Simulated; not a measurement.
# As4Se6, PBE: a self-consistent calculation at fixed positions

Program: an electronic-structure code (development build), plane waves with its own PAW datasets. The cell is a crystal's, with a point defect. It was generated, and needn't be a real material.

## Input

Lengths are in Å, energies in eV and positions fractional. Keys for the starting density, mixing and convergence are left out.

```yaml
crystal:
  lattice:
    - [-0.005956, 3.741685, -0.018226]
    - [6.696727, -1.881517, 0.004227]
    - [0.81926, 0.044023, -9.350353]
  atoms:
    - { symbol: As, position: [0.17449, 0.355461, 0.856892] }
    - { symbol: As, position: [0.714325, 0.557478, 0.133046] }
    - { symbol: Se, position: [0.669414, 0.206177, 0.566687] }
    - { symbol: As, position: [0.34467, 0.776986, 0.440206] }
    - { symbol: Se, position: [0.006219, 0.046363, 0.744402] }
    - { symbol: Se, position: [0.943701, 0.930381, 0.230176] }
    - { symbol: As, position: [0.784807, 0.582753, 0.672595] }
    - { symbol: Se, position: [0.290785, 0.44229, 0.335842] }
    - { symbol: Se, position: [0.412787, 0.737487, 0.988806] }
    - { symbol: Se, position: [0.712376, 0.2676, 0.008961] }
kpoints:
  mp_grid: { grid: [5, 3, 2], shift: [0.5, 0.5, 0.0] }
magnetization:
  spin_polarized: false
scf:
  occupations: { method: fermi_dirac, width: 0.0321 }
  lower_state_search: "off"
hamiltonian:
  pseudopotentials: { kind: paw }
  xc: pbe
basis:
  ecutwfc: 420
```

## Result

- Free energy: -52235.9462 eV per cell, -5223.5946 eV per atom (its zero depends on the PAW datasets)
- Energy extrapolated to zero smearing: -52235.9403 eV per cell
- Valence electrons: 156
- k-points at the start of the run: 16
- Spin: not polarised

Electrons near each atom are the smooth valence density's integral over a sphere (radii in Å: As 1.40, Se 1.40). The spheres may overlap, only waves up to 11 Å⁻¹ are summed, and the values aren't ionic charges.

| Atom | Electrons |
|---|---|
| As 1 | 14.26 |
| As 2 | 14.20 |
| Se 3 | 14.77 |
| As 4 | 13.65 |
| Se 5 | 14.93 |
| Se 6 | 14.78 |
| As 7 | 13.65 |
| Se 8 | 14.96 |
| Se 9 | 15.02 |
| Se 10 | 15.31 |

Long-wave Fourier components of the smooth valence density, as its integral over the cell times exp(-iG·r), in electrons:

| h k l | d, Å | Re | Im |
|---|---|---|---|
| 0 0 1 | 9.349 | 8.55 | 1.33 |
| 0 1 0 | 6.668 | -15.8 | -2.84 |
| 0 1 1 | 5.670 | 11.7 | 3.06 |
| 0 1 -1 | 5.216 | -27.4 | -7.72 |
| 0 0 2 | 4.675 | 0.82 | -3.99 |
| 0 1 2 | 3.997 | -4.86 | -3.82 |
| 0 1 -2 | 3.679 | -10.3 | 2.23 |
| 1 -1 0 | 3.606 | 6.06 | 10.5 |
| 1 0 0 | 3.599 | 0.16 | 10.6 |
| 1 0 1 | 3.396 | -4.64 | 16.9 |
| 1 -1 -1 | 3.381 | 5.16 | 9.38 |
| 1 -1 1 | 3.348 | 6.70 | -0.33 |
| 0 2 0 | 3.334 | -6.00 | 2.45 |
| 1 0 -1 | 3.322 | 6.31 | -3.43 |

This state isn't known to be the ground state.
